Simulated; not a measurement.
# Ta8, PBE: a self-consistent calculation at fixed positions

Program: an electronic-structure code (development build), plane waves with its own PAW datasets. The cell is strained, with displaced atoms. It was generated, and needn't be a real material.

## Input

Lengths are in Å, energies in eV and positions fractional. Keys for the starting density, mixing and convergence are left out.

```yaml
crystal:
  lattice:
    - [-1.602767, 1.797983, 5.332717]
    - [3.265718, -0.160093, 3.62857]
    - [-0.347532, 6.762361, 0.027347]
  atoms:
    - { symbol: Ta, position: [0.967535, 0.071763, 0.013231] }
    - { symbol: Ta, position: [0.978398, 0.030784, 0.502924] }
    - { symbol: Ta, position: [0.949413, 0.554408, 0.247601] }
    - { symbol: Ta, position: [0.490117, 0.234093, 0.362971] }
    - { symbol: Ta, position: [0.016799, 0.481971, 0.755416] }
    - { symbol: Ta, position: [0.519143, 0.725585, 0.100698] }
    - { symbol: Ta, position: [0.507099, 0.232482, 0.890794] }
    - { symbol: Ta, position: [0.511389, 0.717144, 0.629913] }
kpoints:
  mp_grid: { grid: [4, 5, 3], shift: [0.0, 0.5, 0.5] }
magnetization:
  spin_polarized: false
scf:
  occupations: { method: fermi_dirac }
  lower_state_search: "off"
hamiltonian:
  pseudopotentials: { kind: paw }
  xc: pbe
basis:
  ecutwfc: 420
```

## Result

- Free energy: -79456.3659 eV per cell, -9932.0457 eV per atom (its zero depends on the PAW datasets)
- Energy extrapolated to zero smearing: -79456.2124 eV per cell
- Valence electrons: 104
- k-points at the start of the run: 31
- Spin: not polarised

Electrons near each atom are the smooth valence density's integral over a sphere (radii in Å: Ta 1.40). The spheres may overlap, only waves up to 11 Å⁻¹ are summed, and the values aren't ionic charges.

| Atom | Electrons |
|---|---|
| Ta 1 | 11.36 |
| Ta 2 | 11.14 |
| Ta 3 | 11.34 |
| Ta 4 | 11.24 |
| Ta 5 | 11.28 |
| Ta 6 | 11.37 |
| Ta 7 | 11.29 |
| Ta 8 | 11.17 |

Long-wave Fourier components of the smooth valence density, as its integral over the cell times exp(-iG·r), in electrons:

| h k l | d, Å | Re | Im |
|---|---|---|---|
| 0 0 1 | 6.172 | 3.19 | -0.57 |
| 1 0 1 | 4.781 | 1.66 | 1.55 |
| 1 0 0 | 4.677 | -0.70 | 7.00 |
| 1 1 0 | 4.511 | -0.89 | -2.79 |
| 0 1 0 | 4.119 | -1.83 | -3.85 |
| 0 1 -1 | 3.948 | -2.25 | -0.55 |
| 1 1 1 | 3.829 | 1.43 | -0.75 |
| 1 1 -1 | 3.479 | -2.69 | -2.21 |
| 1 0 2 | 3.256 | -0.09 | -0.04 |
| 1 0 -1 | 3.160 | -4.12 | 1.58 |
| 0 0 2 | 3.086 | 1.88 | -1.03 |
| 0 1 1 | 3.069 | 0.48 | -2.76 |
| 2 1 1 | 2.867 | -4.31 | -3.07 |
| 0 1 -2 | 2.864 | -0.26 | -6.21 |

This state isn't known to be the ground state.
